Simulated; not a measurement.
# O2CoHo, PBE: a self-consistent calculation at fixed positions

Program: an electronic-structure code (development build), plane waves with its own PAW datasets. The cell is a known structure type with other elements put in, at an estimated volume. It was generated, and needn't be a real material.

## Input

Lengths are in Å, energies in eV and positions fractional. Keys for the starting density, mixing and convergence are left out.

```yaml
crystal:
  lattice:
    - [1.56282452, 2.70688563, 0.0]
    - [-1.56282452, 2.70688563, 0.0]
    - [0.0, -1.80459109, 5.20127431]
  atoms:
    - { symbol: O, position: [0.2268, 0.2268, 0.6804] }
    - { symbol: O, position: [0.7732, 0.7732, 0.3196] }
    - { symbol: Co, position: [0.0, 0.0, 0.0], spin: 3, spin_axis: [1.0, 0.0, 0.0] }
    - { symbol: Ho, position: [0.5, 0.5, 0.5], spin: 4, spin_axis: [1.0, 0.0, 0.0] }
kpoints:
  mp_grid: { grid: [7, 7, 4], shift: [0.0, 0.0, 0.5] }
magnetization:
  noncollinear: true
  spin_orbit: false
  spin_spiral: { q: [0.0, 0.0, 0.0] }
scf:
  occupations: { method: fermi_dirac }
hamiltonian:
  pseudopotentials: { kind: paw }
  xc: pbe
basis:
  ecutwfc: 420
```

## Result

- Free energy: -17579.8142 eV per cell, -4394.9536 eV per atom (its zero depends on the PAW datasets)
- Energy extrapolated to zero smearing: -17579.7896 eV per cell
- Valence electrons: 50
- k-points at the start of the run: 56
- Spin: spinor wavefunctions

Electrons near each atom are the smooth valence density's integral over a sphere (radii in Å: O 0.95, Co 1.39, Ho 1.40). The spheres may overlap, only waves up to 11 Å⁻¹ are summed, and the values aren't ionic charges. The spin moments are the program's own, under a smooth weight round each atom that overlaps its neighbours', so an atom can show some of a neighbour's spin and they needn't add up to the total. Each is in the spiral's frame at its atom.

| Atom | Electrons | Spin moment (x, y, z), μB |
|---|---|---|
| O 1 | 5.85 | 0.43, 0.00, 0.00 |
| O 2 | 5.85 | 0.43, 0.00, 0.00 |
| Co 3 | 16.11 | 1.89, 0.00, 0.00 |
| Ho 4 | 20.23 | 3.75, 0.00, 0.00 |

Long-wave Fourier components of the smooth valence density, as its integral over the cell times exp(-iG·r), in electrons:

| h k l | d, Å | Re | Im |
|---|---|---|---|
| 0 0 1 | 5.201 | -7.20 | 0.00 |
| 0 1 0 | 2.667 | 0.58 | 0.00 |
| 1 0 0 | 2.667 | 0.58 | 0.00 |
| 1 1 -1 | 2.667 | 0.58 | 0.00 |
| 0 0 2 | 2.601 | 18.7 | 0.00 |
| 1 1 0 | 2.557 | 15.8 | 0.00 |
| 0 1 -1 | 2.557 | 15.8 | 0.00 |
| 1 0 -1 | 2.557 | 15.8 | 0.00 |
| 1 1 -2 | 2.224 | 26.8 | 0.00 |
| 0 1 1 | 2.224 | 26.8 | 0.00 |
| 1 0 1 | 2.224 | 26.8 | 0.00 |
| 1 1 1 | 2.045 | 4.55 | 0.00 |
| 0 1 -2 | 2.045 | 4.55 | 0.00 |
| 1 0 -2 | 2.045 | 4.55 | 0.00 |

A later search on this cell and these settings reached a state 6.0 meV per atom lower, so the state above isn't the ground state. An open f shell has many self-consistent states, and a run often ends in a higher one.
